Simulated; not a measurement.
# GeCu2Se4Cd, PBE with spin-orbit coupling: a self-consistent calculation at fixed positions

Program: an electronic-structure code (development build), plane waves with its own PAW datasets. The cell is strained, with displaced atoms. It was generated, and needn't be a real material.

## Input

Lengths are in Å, energies in eV and positions fractional. Keys for the starting density, mixing and convergence are left out.

```yaml
crystal:
  lattice:
    - [-0.015019, 5.672014, -0.021835]
    - [5.564294, -0.015019, 0.002223]
    - [2.7725, 2.849491, -5.384368]
  atoms:
    - { symbol: Ge, position: [0.488447, 0.490273, 0.00895] }
    - { symbol: Cu, position: [0.234814, 0.751019, 0.505575], spin: 1, spin_axis: [0.41423, 0.42573, -0.80446] }
    - { symbol: Cu, position: [0.76015, 0.273629, 0.481175], spin: 1, spin_axis: [0.41423, 0.42573, -0.80446] }
    - { symbol: Se, position: [0.358275, 0.372566, 0.754271] }
    - { symbol: Se, position: [0.582194, 0.129369, 0.267135] }
    - { symbol: Se, position: [0.889501, 0.852705, 0.70978] }
    - { symbol: Se, position: [0.128975, 0.586056, 0.269495] }
    - { symbol: Cd, position: [0.983262, 0.977294, 0.014576] }
kpoints:
  mp_grid: { grid: [4, 4, 4], shift: [0.5, 0.0, 0.0] }
magnetization:
  noncollinear: true
  spin_orbit: true
scf:
  occupations: { method: fermi_dirac }
hamiltonian:
  pseudopotentials: { kind: paw_fr }
  xc: pbe
basis:
  ecutwfc: 420
```

## Result

- Free energy: -47681.7384 eV per cell, -5960.2173 eV per atom (its zero depends on the PAW datasets)
- Energy extrapolated to zero smearing: -47681.7368 eV per cell
- Valence electrons: 136
- k-points at the start of the run: 64
- Spin: spinor wavefunctions, with every site's spin moment under 0.01 μB

Electrons near each atom are the smooth valence density's integral over a sphere (radii in Å: Ge 1.40, Cu 1.40, Se 1.40, Cd 1.40). The spheres may overlap, only waves up to 11 Å⁻¹ are summed, and the values aren't ionic charges.

| Atom | Electrons |
|---|---|
| Ge 1 | 13.18 |
| Cu 2 | 19.04 |
| Cu 3 | 18.74 |
| Se 4 | 15.20 |
| Se 5 | 15.27 |
| Se 6 | 15.35 |
| Se 7 | 15.38 |
| Cd 8 | 18.89 |

Long-wave Fourier components of the smooth valence density, as its integral over the cell times exp(-iG·r), in electrons:

| h k l | d, Å | Re | Im |
|---|---|---|---|
| 0 0 1 | 5.374 | -11.5 | -3.92 |
| 1 0 1 | 5.032 | 1.34 | 2.08 |
| 1 0 0 | 5.000 | 7.24 | -4.07 |
| 0 1 0 | 4.943 | -1.06 | 0.07 |
| 0 1 1 | 4.940 | -0.64 | -1.24 |
| 1 -1 0 | 3.983 | -5.05 | -5.57 |
| 1 1 1 | 3.961 | -5.50 | 1.90 |
| 1 -1 1 | 3.209 | 54.8 | 46.1 |
| 1 1 2 | 3.196 | 60.5 | -41.8 |
| 1 -1 -1 | 3.191 | 52.5 | -39.9 |
| 1 1 0 | 3.181 | 45.8 | 47.4 |
| 1 0 2 | 3.040 | 7.89 | -0.73 |
| 1 0 -1 | 3.019 | -2.20 | -3.32 |
| 0 1 -1 | 3.014 | 9.34 | -1.32 |

This state isn't known to be the ground state.
